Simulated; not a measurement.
# LaRh2Ge2, PBE: a self-consistent calculation at fixed positions

Program: an electronic-structure code (development build), plane waves with its own PAW datasets. The cell is a known structure type with other elements put in, then strained and with its atoms displaced. It was generated, and needn't be a real material.

## Input

Lengths are in Å, energies in eV and positions fractional. Keys for the starting density, mixing and convergence are left out.

```yaml
crystal:
  lattice:
    - [-0.024765, 4.214736, 0.010204]
    - [4.272194, -0.024765, -0.02987]
    - [2.160981, 2.082255, -5.245966]
  atoms:
    - { symbol: La, position: [0.996374, 0.888927, 0.980413] }
    - { symbol: Rh, position: [0.752434, 0.249723, 0.531611] }
    - { symbol: Rh, position: [0.286875, 0.776205, 0.468645] }
    - { symbol: Ge, position: [0.36654, 0.355374, 0.325121] }
    - { symbol: Ge, position: [0.673687, 0.582299, 0.779351] }
kpoints:
  mp_grid: { grid: [5, 5, 4], shift: [0.5, 0.5, 0.0] }
magnetization:
  spin_polarized: false
scf:
  occupations: { method: fermi_dirac }
  lower_state_search: "off"
hamiltonian:
  pseudopotentials: { kind: paw }
  xc: pbe
basis:
  ecutwfc: 420
```

## Result

- Free energy: -27648.5646 eV per cell, -5529.7129 eV per atom (its zero depends on the PAW datasets)
- Energy extrapolated to zero smearing: -27648.5086 eV per cell
- Valence electrons: 73
- k-points at the start of the run: 51
- Spin: not polarised

Electrons near each atom are the smooth valence density's integral over a sphere (radii in Å: La 1.40, Rh 1.40, Ge 1.40). The spheres may overlap, only waves up to 11 Å⁻¹ are summed, and the values aren't ionic charges.

| Atom | Electrons |
|---|---|
| La 1 | 8.31 |
| Rh 2 | 16.50 |
| Rh 3 | 16.53 |
| Ge 4 | 13.73 |
| Ge 5 | 13.27 |

Long-wave Fourier components of the smooth valence density, as its integral over the cell times exp(-iG·r), in electrons:

| h k l | d, Å | Re | Im |
|---|---|---|---|
| 0 0 1 | 5.236 | -24.2 | 2.09 |
| 0 1 1 | 3.975 | -4.85 | 5.72 |
| 0 1 0 | 3.936 | -9.75 | 0.44 |
| 1 0 0 | 3.916 | -9.41 | 2.12 |
| 1 0 1 | 3.903 | -11.1 | 8.26 |
| 1 -1 0 | 3.018 | -0.58 | -7.62 |
| 1 1 1 | 2.983 | 0.28 | 2.34 |
| 0 1 2 | 2.722 | 10.8 | -4.17 |
| 1 0 -1 | 2.695 | 24.9 | 2.25 |
| 0 1 -1 | 2.684 | 9.18 | 9.06 |
| 1 0 2 | 2.682 | 18.4 | -9.72 |
| 1 -1 -1 | 2.630 | 13.8 | -3.00 |
| 0 0 2 | 2.618 | 6.65 | 11.2 |
| 1 -1 1 | 2.600 | 22.5 | -3.54 |

This state isn't known to be the ground state.
